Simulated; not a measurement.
# B4COCl6, r2SCAN: a self-consistent calculation at fixed positions

Program: an electronic-structure code (development build), plane waves with its own PAW datasets. The cell matches entry 7111137 of the Crystallography Open Database, at 1.046 times its volume per atom.

## Input

Lengths are in Å, energies in eV and positions fractional. Keys for the starting density, mixing and convergence are left out.

```yaml
crystal:
  lattice:
    - [5.658461, 3.266916, 2.566526]
    - [-5.658461, 3.266916, 2.566526]
    - [0.0, -6.533833, 2.566526]
  atoms:
    - { symbol: B, position: [0.3011, 0.301, 0.3011] }
    - { symbol: B, position: [0.3183, 0.3183, 0.0671] }
    - { symbol: B, position: [0.0671, 0.3183, 0.3183] }
    - { symbol: B, position: [0.3183, 0.0671, 0.3183] }
    - { symbol: C, position: [0.5047, 0.5046, 0.5047] }
    - { symbol: O, position: [0.6484, 0.6483, 0.6484] }
    - { symbol: Cl, position: [0.11823, 0.11824, 0.79823] }
    - { symbol: Cl, position: [0.79823, 0.11823, 0.11824] }
    - { symbol: Cl, position: [0.11824, 0.79823, 0.11823] }
    - { symbol: Cl, position: [0.5373, 0.5373, 0.0806] }
    - { symbol: Cl, position: [0.0806, 0.5373, 0.5373] }
    - { symbol: Cl, position: [0.5373, 0.0806, 0.5373] }
kpoints:
  mp_grid: { grid: [3, 3, 3], shift: [0.0, 0.0, 0.0] }
magnetization:
  spin_polarized: false
scf:
  occupations: { method: fermi_dirac }
  lower_state_search: "off"
hamiltonian:
  pseudopotentials: { kind: paw }
  xc: r2scan
basis:
  ecutwfc: 500
```

## Result

- Free energy: -7954.4676 eV per cell, -662.8723 eV per atom (its zero depends on the PAW datasets)
- Energy extrapolated to zero smearing: -7954.4676 eV per cell
- Valence electrons: 64
- k-points at the start of the run: 10
- Spin: not polarised

Electrons near each atom are the smooth valence density's integral over a sphere (radii in Å: B 1.15, C 1.06, O 0.95, Cl 1.28). The spheres may overlap, only waves up to 11 Å⁻¹ are summed, and the values aren't ionic charges.

| Atom | Electrons |
|---|---|
| B 1 | 3.67 |
| B 2 | 3.20 |
| B 3 | 3.20 |
| B 4 | 3.20 |
| C 5 | 5.11 |
| O 6 | 6.05 |
| Cl 7 | 6.33 |
| Cl 8 | 6.33 |
| Cl 9 | 6.33 |
| Cl 10 | 6.34 |
| Cl 11 | 6.34 |
| Cl 12 | 6.34 |

Long-wave Fourier components of the smooth valence density, as its integral over the cell times exp(-iG·r), in electrons:

| h k l | d, Å | Re | Im |
|---|---|---|---|
| 0 0 1 | 6.055 | -3.05 | -5.57 |
| 1 0 0 | 6.055 | -3.05 | -5.57 |
| 0 1 0 | 6.055 | -3.05 | -5.57 |
| 1 0 -1 | 5.659 | 8.92 | 0.00 |
| 0 1 -1 | 5.659 | 8.92 | 0.01 |
| 1 -1 0 | 5.659 | 8.92 | -0.01 |
| 1 1 -1 | 4.134 | 7.13 | 4.29 |
| 1 -1 -1 | 4.134 | 7.13 | -4.29 |
| 1 -1 1 | 4.134 | 7.13 | 4.30 |
| 0 1 1 | 3.583 | 1.62 | -0.56 |
| 1 1 0 | 3.583 | 1.62 | -0.56 |
| 1 0 1 | 3.583 | 1.62 | -0.56 |
| 1 0 -2 | 3.338 | -14.3 | -1.81 |
| 2 0 -1 | 3.338 | -14.3 | 1.81 |

This state isn't known to be the ground state.
